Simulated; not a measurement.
# Pt2ZnHg, PBE with spin-orbit coupling: a self-consistent calculation at fixed positions

Program: an electronic-structure code (development build), plane waves with its own PAW datasets. The cell is a known structure type with other elements put in, at an estimated volume, with no exact symmetry. It was generated, and needn't be a real material.

## Input

Lengths are in Å, energies in eV and positions fractional. Keys for the starting density, mixing and convergence are left out.

```yaml
crystal:
  lattice:
    - [2.83807077, 0.10183702, 0.03887563]
    - [0.10183702, 2.85859737, 0.07435292]
    - [0.09705405, 0.18562641, 7.49524639]
  atoms:
    - { symbol: Pt, position: [0.405705, 0.470622, 0.226649] }
    - { symbol: Pt, position: [0.427665, 0.549036, 0.778914] }
    - { symbol: Zn, position: [0.995474, 0.99333, 0.028136] }
    - { symbol: Hg, position: [0.062005, 0.920253, 0.524123] }
kpoints:
  mp_grid: { grid: [6, 6, 3], shift: [0.0, 0.0, 0.0] }
magnetization:
  noncollinear: true
  spin_orbit: true
scf:
  occupations: { method: gaussian, width: 0.0848 }
hamiltonian:
  pseudopotentials: { kind: paw_fr }
  xc: pbe
basis:
  ecutwfc: 420
```

## Result

- Free energy: -42288.0151 eV per cell, -10572.0038 eV per atom (its zero depends on the PAW datasets)
- Energy extrapolated to zero smearing: -42288.0123 eV per cell
- Valence electrons: 68
- k-points at the start of the run: 56
- Spin: spinor wavefunctions, with every site's spin moment under 0.01 μB

Electrons near each atom are the smooth valence density's integral over a sphere (radii in Å: Pt 1.40, Zn 1.40, Hg 1.40). The spheres may overlap, only waves up to 11 Å⁻¹ are summed, and the values aren't ionic charges.

| Atom | Electrons |
|---|---|
| Pt 1 | 17.17 |
| Pt 2 | 17.19 |
| Zn 3 | 11.84 |
| Hg 4 | 18.97 |

Long-wave Fourier components of the smooth valence density, as its integral over the cell times exp(-iG·r), in electrons:

| h k l | d, Å | Re | Im |
|---|---|---|---|
| 0 0 1 | 7.486 | -1.73 | 0.71 |
| 0 0 2 | 3.743 | -1.70 | -6.77 |
| 0 1 0 | 2.850 | -1.34 | 7.34 |
| 1 0 0 | 2.832 | 1.43 | -14.6 |
| 0 1 1 | 2.709 | -10.6 | -4.34 |
| 1 0 1 | 2.670 | -5.70 | 2.42 |
| 1 0 -1 | 2.628 | -4.62 | 3.25 |
| 0 1 -1 | 2.621 | 0.41 | -5.05 |
| 0 0 3 | 2.495 | -11.3 | 1.16 |
| 0 1 2 | 2.324 | 29.6 | -1.60 |
| 1 0 2 | 2.285 | 26.7 | -1.43 |
| 1 0 -2 | 2.233 | 28.0 | 9.57 |
| 0 1 -2 | 2.216 | 27.6 | 8.71 |
| 1 1 0 | 2.084 | 26.4 | 7.17 |

This state isn't known to be the ground state.
